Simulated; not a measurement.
# O4Zr2, PBE: a self-consistent calculation at fixed positions

Program: an electronic-structure code (development build), plane waves with its own PAW datasets. The cell is strained, with displaced atoms. It was generated, and needn't be a real material.

## Input

Lengths are in Å, energies in eV and positions fractional. Keys for the starting density, mixing and convergence are left out.

```yaml
crystal:
  lattice:
    - [3.5229591, 0.03070275, -0.02178089]
    - [0.03070275, 3.55981932, -0.01437339]
    - [-0.03142435, -0.02073719, 5.07039197]
  atoms:
    - { symbol: O, position: [0.99165937, 0.50114445, 0.06800988] }
    - { symbol: O, position: [0.99113799, 0.49886779, 0.5598167] }
    - { symbol: O, position: [0.50859498, 0.00321004, 0.46658122] }
    - { symbol: O, position: [0.51937929, 0.99616154, 0.93206302] }
    - { symbol: Zr, position: [0.02580745, 0.97720296, 0.01121187] }
    - { symbol: Zr, position: [0.47817408, 0.51517109, 0.51054196] }
kpoints:
  mp_grid: { grid: [5, 5, 4], shift: [0.5, 0.5, 0.5] }
magnetization:
  spin_polarized: false
scf:
  occupations: { method: cold, width: 0.052 }
  lower_state_search: "off"
hamiltonian:
  pseudopotentials: { kind: paw }
  xc: pbe
basis:
  ecutwfc: 420
```

## Result

- Free energy: -10637.2158 eV per cell, -1772.8693 eV per atom (its zero depends on the PAW datasets)
- Energy extrapolated to zero smearing: -10637.2158 eV per cell
- Valence electrons: 48
- k-points at the start of the run: 50
- Spin: not polarised

Electrons near each atom are the smooth valence density's integral over a sphere (radii in Å: O 0.95, Zr 1.40). The spheres may overlap, only waves up to 11 Å⁻¹ are summed, and the values aren't ionic charges.

| Atom | Electrons |
|---|---|
| O 1 | 6.05 |
| O 2 | 6.09 |
| O 3 | 6.06 |
| O 4 | 6.03 |
| Zr 5 | 12.10 |
| Zr 6 | 12.30 |

Long-wave Fourier components of the smooth valence density, as its integral over the cell times exp(-iG·r), in electrons:

| h k l | d, Å | Re | Im |
|---|---|---|---|
| 0 0 1 | 5.070 | -0.53 | 0.84 |
| 0 1 0 | 3.559 | -0.05 | 1.70 |
| 1 0 0 | 3.522 | 0.00 | -0.67 |
| 0 1 -1 | 2.924 | 11.3 | 0.19 |
| 1 0 -1 | 2.909 | 11.8 | 1.98 |
| 0 1 1 | 2.902 | 11.2 | 0.85 |
| 1 0 1 | 2.876 | 11.3 | -1.76 |
| 0 0 2 | 2.535 | 22.0 | -2.48 |
| 1 1 0 | 2.526 | -6.59 | 0.37 |
| 1 -1 0 | 2.482 | -6.88 | -0.04 |
| 1 1 -1 | 2.274 | 0.41 | 0.45 |
| 1 1 1 | 2.248 | 0.23 | -0.69 |
| 1 -1 -1 | 2.232 | 0.63 | -1.24 |
| 1 -1 1 | 2.227 | -0.09 | -2.33 |

This state isn't known to be the ground state.
